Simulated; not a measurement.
# Ce12Al4, r2SCAN: a self-consistent calculation at fixed positions

Program: an electronic-structure code (development build), plane waves with its own PAW datasets. The cell is strained, with displaced atoms. It was generated, and needn't be a real material.

## Input

Lengths are in Å, energies in eV and positions fractional. Keys for the starting density, mixing and convergence are left out.

```yaml
crystal:
  lattice:
    - [12.61433643, -0.01013024, 0.19433095]
    - [-0.00433898, 5.30710999, 0.00588366]
    - [0.1442106, 0.00751401, 7.02488661]
  atoms:
    - { symbol: Ce, position: [0.64743026, 0.2560096, 0.50862537] }
    - { symbol: Ce, position: [0.34453213, 0.75996459, 0.50946799] }
    - { symbol: Ce, position: [0.19051439, 0.25254433, 0.04558675] }
    - { symbol: Ce, position: [0.81034279, 0.7453691, 0.96165808] }
    - { symbol: Ce, position: [0.43893471, 0.24998383, 0.79092995] }
    - { symbol: Ce, position: [0.56320286, 0.75497551, 0.21368007] }
    - { symbol: Al, position: [0.15586426, 0.24766827, 0.50395096] }
    - { symbol: Al, position: [0.8416993, 0.74150998, 0.49998364] }
    - { symbol: Ce, position: [0.93416978, 0.26006942, 0.22395847] }
    - { symbol: Ce, position: [0.06081411, 0.74175195, 0.78822785] }
    - { symbol: Al, position: [0.68824696, 0.24175642, 0.94684717] }
    - { symbol: Al, position: [0.31072151, 0.75203194, 0.0484229] }
    - { symbol: Ce, position: [0.40492538, 0.25136364, 0.26072741] }
    - { symbol: Ce, position: [0.59471753, 0.74965053, 0.73376086] }
    - { symbol: Ce, position: [0.9287349, 0.24998547, 0.73860639] }
    - { symbol: Ce, position: [0.06881059, 0.75454359, 0.27171271] }
kpoints:
  mp_grid: { grid: [2, 4, 3], shift: [0.0, 0.5, 0.5] }
magnetization:
  spin_polarized: false
scf:
  occupations: { method: fermi_dirac }
  lower_state_search: standard
hamiltonian:
  pseudopotentials: { kind: paw }
  xc: r2scan
basis:
  ecutwfc: 500
```

## Result

- Free energy: -81238.1287 eV per cell, -5077.3830 eV per atom (its zero depends on the PAW datasets)
- Energy extrapolated to zero smearing: -81237.1807 eV per cell
- Valence electrons: 156
- k-points at the start of the run: 12
- Spin: not polarised

Electrons near each atom are the smooth valence density's integral over a sphere (radii in Å: Ce 1.40, Al 1.40). The spheres may overlap, only waves up to 11 Å⁻¹ are summed, and the values aren't ionic charges.

| Atom | Electrons |
|---|---|
| Ce 1 | 9.42 |
| Ce 2 | 9.37 |
| Ce 3 | 9.43 |
| Ce 4 | 9.43 |
| Ce 5 | 9.41 |
| Ce 6 | 9.39 |
| Al 7 | 1.86 |
| Al 8 | 1.86 |
| Ce 9 | 9.39 |
| Ce 10 | 9.40 |
| Al 11 | 1.97 |
| Al 12 | 1.96 |
| Ce 13 | 9.49 |
| Ce 14 | 9.51 |
| Ce 15 | 9.43 |
| Ce 16 | 9.42 |

Long-wave Fourier components of the smooth valence density, as its integral over the cell times exp(-iG·r), in electrons:

| h k l | d, Å | Re | Im |
|---|---|---|---|
| 1 0 0 | 12.608 | -2.15 | 0.27 |
| 0 0 1 | 7.022 | 4.13 | 0.65 |
| 2 0 0 | 6.304 | 21.0 | 0.14 |
| 1 0 1 | 6.230 | 2.21 | -0.69 |
| 1 0 -1 | 6.043 | 22.4 | 0.83 |
| 0 1 0 | 5.307 | -0.70 | -0.03 |
| 1 -1 0 | 4.894 | 2.64 | -1.41 |
| 1 1 0 | 4.888 | -4.94 | -0.26 |
| 2 0 1 | 4.777 | -2.83 | 1.03 |
| 2 0 -1 | 4.609 | -4.30 | 0.63 |
| 0 1 1 | 4.238 | -3.46 | -0.56 |
| 0 1 -1 | 4.229 | 2.49 | 0.02 |
| 3 0 0 | 4.203 | 7.02 | 1.59 |
| 2 -1 0 | 4.063 | -16.3 | 0.34 |

This state isn't known to be the ground state.
